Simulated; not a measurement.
# Ta2Ni5, PBE: a self-consistent calculation at fixed positions

Program: an electronic-structure code (development build), plane waves with its own PAW datasets. The cell is a crystal's, with a point defect. It was generated, and needn't be a real material.

## Input

Lengths are in Å, energies in eV and positions fractional. Keys for the starting density, mixing and convergence are left out.

```yaml
crystal:
  lattice:
    - [5.141303, -0.009476, 0.073507]
    - [-0.007878, 4.186052, 0.02604]
    - [0.065147, 0.02776, 4.493127]
  atoms:
    - { symbol: Ta, position: [0.958157, 0.031855, 0.664724] }
    - { symbol: Ta, position: [0.489134, 0.470013, 0.340147] }
    - { symbol: Ni, position: [0.236208, 0.956745, 0.171412] }
    - { symbol: Ni, position: [0.750358, 0.078998, 0.110716] }
    - { symbol: Ni, position: [0.753392, 0.543346, 0.847059] }
    - { symbol: Ni, position: [0.989268, 0.564385, 0.331811] }
    - { symbol: Ni, position: [0.464616, 0.983375, 0.626441] }
kpoints:
  mp_grid: { grid: [4, 4, 4], shift: [0.0, 0.0, 0.5] }
magnetization:
  spin_polarized: false
scf:
  occupations: { method: fermi_dirac }
  lower_state_search: "off"
hamiltonian:
  pseudopotentials: { kind: paw }
  xc: pbe
basis:
  ecutwfc: 420
```

## Result

- Free energy: -49062.5449 eV per cell, -7008.9350 eV per atom (its zero depends on the PAW datasets)
- Energy extrapolated to zero smearing: -49062.4666 eV per cell
- Valence electrons: 116
- k-points at the start of the run: 32
- Spin: not polarised

Electrons near each atom are the smooth valence density's integral over a sphere (radii in Å: Ta 1.40, Ni 1.38). The spheres may overlap, only waves up to 11 Å⁻¹ are summed, and the values aren't ionic charges.

| Atom | Electrons |
|---|---|
| Ta 1 | 11.48 |
| Ta 2 | 11.37 |
| Ni 3 | 18.03 |
| Ni 4 | 18.31 |
| Ni 5 | 18.14 |
| Ni 6 | 18.10 |
| Ni 7 | 18.03 |

Long-wave Fourier components of the smooth valence density, as its integral over the cell times exp(-iG·r), in electrons:

| h k l | d, Å | Re | Im |
|---|---|---|---|
| 1 0 0 | 5.140 | 1.85 | 15.7 |
| 0 0 1 | 4.492 | 0.03 | -13.3 |
| 0 1 0 | 4.186 | 14.7 | 5.20 |
| 1 0 1 | 3.431 | -10.4 | 2.71 |
| 1 0 -1 | 3.335 | 17.9 | 24.4 |
| 1 -1 0 | 3.252 | -19.0 | -20.9 |
| 1 1 0 | 3.239 | -5.07 | -11.9 |
| 0 1 1 | 3.081 | 4.54 | -1.87 |
| 0 1 -1 | 3.043 | 4.93 | -5.01 |
| 1 1 1 | 2.663 | 27.5 | -13.0 |
| 1 -1 1 | 2.645 | 4.58 | 7.73 |
| 1 -1 -1 | 2.623 | 5.49 | -10.3 |
| 1 1 -1 | 2.593 | -0.50 | 4.63 |
| 2 0 0 | 2.570 | -3.81 | 8.89 |

This state isn't known to be the ground state.
